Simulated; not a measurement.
# Br4Se4, PBE: a self-consistent calculation at fixed positions

Program: an electronic-structure code (development build), plane waves with its own PAW datasets. The cell is a known structure type with other elements put in, then strained and with its atoms displaced. It was generated, and needn't be a real material.

## Input

Lengths are in Å, energies in eV and positions fractional. Keys for the starting density, mixing and convergence are left out.

```yaml
crystal:
  lattice:
    - [-14.434466, 0.325272, -0.262268]
    - [0.132822, -3.608253, 2.824744]
    - [-0.030851, 3.474139, 2.651175]
  atoms:
    - { symbol: Br, position: [0.847184, 0.984428, 0.059788] }
    - { symbol: Br, position: [0.16507, 0.098719, 0.962734] }
    - { symbol: Br, position: [0.64725, 0.428942, 0.578294] }
    - { symbol: Br, position: [0.330032, 0.540628, 0.431376] }
    - { symbol: Se, position: [0.943216, 0.222299, 0.45868] }
    - { symbol: Se, position: [0.031145, 0.360093, 0.160547] }
    - { symbol: Se, position: [0.544294, 0.68686, 0.942541] }
    - { symbol: Se, position: [0.449043, 0.899661, 0.653443] }
kpoints:
  mp_grid: { grid: [2, 4, 4], shift: [0.0, 0.5, 0.0] }
magnetization:
  spin_polarized: false
scf:
  occupations: { method: fermi_dirac, width: 0.0571 }
  lower_state_search: "off"
hamiltonian:
  pseudopotentials: { kind: paw }
  xc: pbe
basis:
  ecutwfc: 420
```

## Result

- Free energy: -33008.0337 eV per cell, -4126.0042 eV per atom (its zero depends on the PAW datasets)
- Energy extrapolated to zero smearing: -33008.0337 eV per cell
- Valence electrons: 92
- k-points at the start of the run: 16
- Spin: not polarised

Electrons near each atom are the smooth valence density's integral over a sphere (radii in Å: Br 1.40, Se 1.40). The spheres may overlap, only waves up to 11 Å⁻¹ are summed, and the values aren't ionic charges.

| Atom | Electrons |
|---|---|
| Br 1 | 6.15 |
| Br 2 | 6.02 |
| Br 3 | 6.07 |
| Br 4 | 6.03 |
| Se 5 | 15.47 |
| Se 6 | 15.44 |
| Se 7 | 14.99 |
| Se 8 | 14.96 |

Long-wave Fourier components of the smooth valence density, as its integral over the cell times exp(-iG·r), in electrons:

| h k l | d, Å | Re | Im |
|---|---|---|---|
| 1 0 0 | 14.416 | 0.07 | 0.97 |
| 2 0 0 | 7.208 | 39.2 | 4.65 |
| 3 0 0 | 4.805 | 0.73 | 6.43 |
| 0 1 0 | 4.429 | -0.89 | -6.17 |
| 1 -1 0 | 4.302 | -3.71 | 39.6 |
| 0 0 1 | 4.229 | -0.28 | 0.50 |
| 1 1 0 | 4.169 | -0.70 | -41.3 |
| 1 0 -1 | 4.059 | -0.96 | 28.4 |
| 1 0 1 | 4.057 | -0.81 | -28.3 |
| 2 -1 0 | 3.872 | -2.60 | 15.5 |
| 2 1 0 | 3.683 | -0.26 | 11.9 |
| 2 0 -1 | 3.649 | 1.31 | -19.6 |
| 2 0 1 | 3.647 | 0.57 | -19.3 |
| 4 0 0 | 3.604 | 9.24 | 3.57 |

This state isn't known to be the ground state.
